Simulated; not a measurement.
# Sc4Sb4, r2SCAN: a self-consistent calculation at fixed positions

Program: an electronic-structure code (development build), plane waves with its own PAW datasets. The cell is a crystal's, with a point defect. It was generated, and needn't be a real material.

## Input

Lengths are in Å, energies in eV and positions fractional. Keys for the starting density, mixing and convergence are left out.

```yaml
crystal:
  lattice:
    - [-2.94171, 5.912882, 2.932607]
    - [2.967303, -2.961994, 5.901914]
    - [2.959624, 2.963182, 0.004433]
  atoms:
    - { symbol: Sc, position: [0.995534, 0.989992, 0.985432] }
    - { symbol: Sc, position: [0.004601, 0.499236, 0.492225] }
    - { symbol: Sb, position: [0.526636, 0.721137, 0.764903] }
    - { symbol: Sc, position: [0.500824, 0.246129, 0.250178] }
    - { symbol: Sb, position: [0.256956, 0.376032, 0.886571] }
    - { symbol: Sb, position: [0.276458, 0.843265, 0.379429] }
    - { symbol: Sb, position: [0.739367, 0.127879, 0.627773] }
    - { symbol: Sc, position: [0.704305, 0.598924, 0.167206] }
kpoints:
  mp_grid: { grid: [3, 3, 5], shift: [0.0, 0.5, 0.5] }
magnetization:
  spin_polarized: false
scf:
  occupations: { method: gaussian, width: 0.0321 }
  lower_state_search: "off"
hamiltonian:
  pseudopotentials: { kind: paw }
  xc: r2scan
basis:
  ecutwfc: 500
```

## Result

- Free energy: -34559.9846 eV per cell, -4319.9981 eV per atom (its zero depends on the PAW datasets)
- Energy extrapolated to zero smearing: -34559.9826 eV per cell
- Valence electrons: 104
- k-points at the start of the run: 23
- Spin: not polarised

Electrons near each atom are the smooth valence density's integral over a sphere (radii in Å: Sc 1.40, Sb 1.40). The spheres may overlap, only waves up to 11 Å⁻¹ are summed, and the values aren't ionic charges.

| Atom | Electrons |
|---|---|
| Sc 1 | 9.32 |
| Sc 2 | 9.45 |
| Sb 3 | 13.28 |
| Sc 4 | 9.54 |
| Sb 5 | 13.30 |
| Sb 6 | 13.21 |
| Sb 7 | 13.28 |
| Sc 8 | 9.75 |

Long-wave Fourier components of the smooth valence density, as the integral over the cell of the density times exp(-iG·r), in electrons:

| h k l | d, Å | Re | Im |
|---|---|---|---|
| 0 1 0 | 7.123 | -2.92 | 1.77 |
| 1 0 0 | 6.800 | -9.88 | -1.64 |
| 1 -1 0 | 5.427 | -0.80 | 8.65 |
| 1 1 0 | 4.530 | 5.67 | -0.80 |
| 1 0 1 | 4.005 | -4.14 | -3.99 |
| 0 0 1 | 4.000 | -2.46 | 4.18 |
| 0 1 1 | 3.571 | -1.05 | -2.40 |
| 1 -1 1 | 3.570 | 2.67 | 7.30 |
| 0 2 0 | 3.561 | -4.41 | -0.54 |
| 1 1 1 | 3.417 | -5.92 | 0.33 |
| 1 -2 0 | 3.416 | -5.90 | -1.58 |
| 0 1 -1 | 3.410 | -5.42 | -3.42 |
| 2 0 0 | 3.400 | -4.82 | -4.44 |
| 2 -1 0 | 3.307 | -3.98 | -0.48 |

This state isn't known to be the ground state.
